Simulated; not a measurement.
# Ni2Sn2, PBE: a self-consistent calculation at fixed positions

Program: an electronic-structure code (development build), plane waves with its own PAW datasets. The cell is a known structure type with other elements put in, then strained and with its atoms displaced. It was generated, and needn't be a real material.

## Input

Lengths are in Å, energies in eV and positions fractional. Keys for the starting density, mixing and convergence are left out.

```yaml
crystal:
  lattice:
    - [1.992028, 3.494369, -0.002534]
    - [-1.944849, 3.46713, 0.014051]
    - [-0.022004, 0.008822, 5.300634]
  atoms:
    - { symbol: Ni, position: [0.985198, 0.938347, 0.979783] }
    - { symbol: Ni, position: [0.979856, 0.031576, 0.504801] }
    - { symbol: Sn, position: [0.383276, 0.323332, 0.228091] }
    - { symbol: Sn, position: [0.70919, 0.614391, 0.767751] }
kpoints:
  mp_grid: { grid: [5, 5, 4], shift: [0.5, 0.0, 0.5] }
magnetization:
  spin_polarized: false
scf:
  occupations: { method: methfessel_paxton, width: 0.0171 }
  lower_state_search: "off"
hamiltonian:
  pseudopotentials: { kind: paw }
  xc: pbe
basis:
  ecutwfc: 420
```

## Result

- Free energy: -23728.1217 eV per cell, -5932.0304 eV per atom (its zero depends on the PAW datasets)
- Energy extrapolated to zero smearing: -23728.1217 eV per cell
- Valence electrons: 64
- k-points at the start of the run: 50
- Spin: not polarised

Electrons near each atom are the smooth valence density's integral over a sphere (radii in Å: Ni 1.38, Sn 1.40). The spheres may overlap, only waves up to 11 Å⁻¹ are summed, and the values aren't ionic charges.

| Atom | Electrons |
|---|---|
| Ni 1 | 17.93 |
| Ni 2 | 17.66 |
| Sn 3 | 12.35 |
| Sn 4 | 12.40 |

Long-wave Fourier components of the smooth valence density, as its integral over the cell times exp(-iG·r), in electrons:

| h k l | d, Å | Re | Im |
|---|---|---|---|
| 0 0 1 | 5.301 | 2.71 | 2.61 |
| 1 1 0 | 3.481 | 20.8 | 6.34 |
| 1 0 0 | 3.447 | 19.8 | 5.94 |
| 0 1 0 | 3.407 | 16.7 | 0.46 |
| 1 1 1 | 2.914 | 11.6 | 7.96 |
| 1 1 -1 | 2.905 | -16.0 | 6.90 |
| 1 0 -1 | 2.897 | 11.9 | -6.24 |
| 1 0 1 | 2.882 | -14.0 | 5.55 |
| 0 1 1 | 2.877 | -14.5 | 6.88 |
| 0 1 -1 | 2.854 | 10.6 | 7.72 |
| 0 0 2 | 2.650 | 11.0 | 2.07 |
| 1 1 2 | 2.112 | 25.4 | 5.41 |
| 1 0 -2 | 2.107 | 29.1 | -2.17 |
| 1 1 -2 | 2.105 | 22.8 | 2.22 |

This state isn't known to be the ground state.
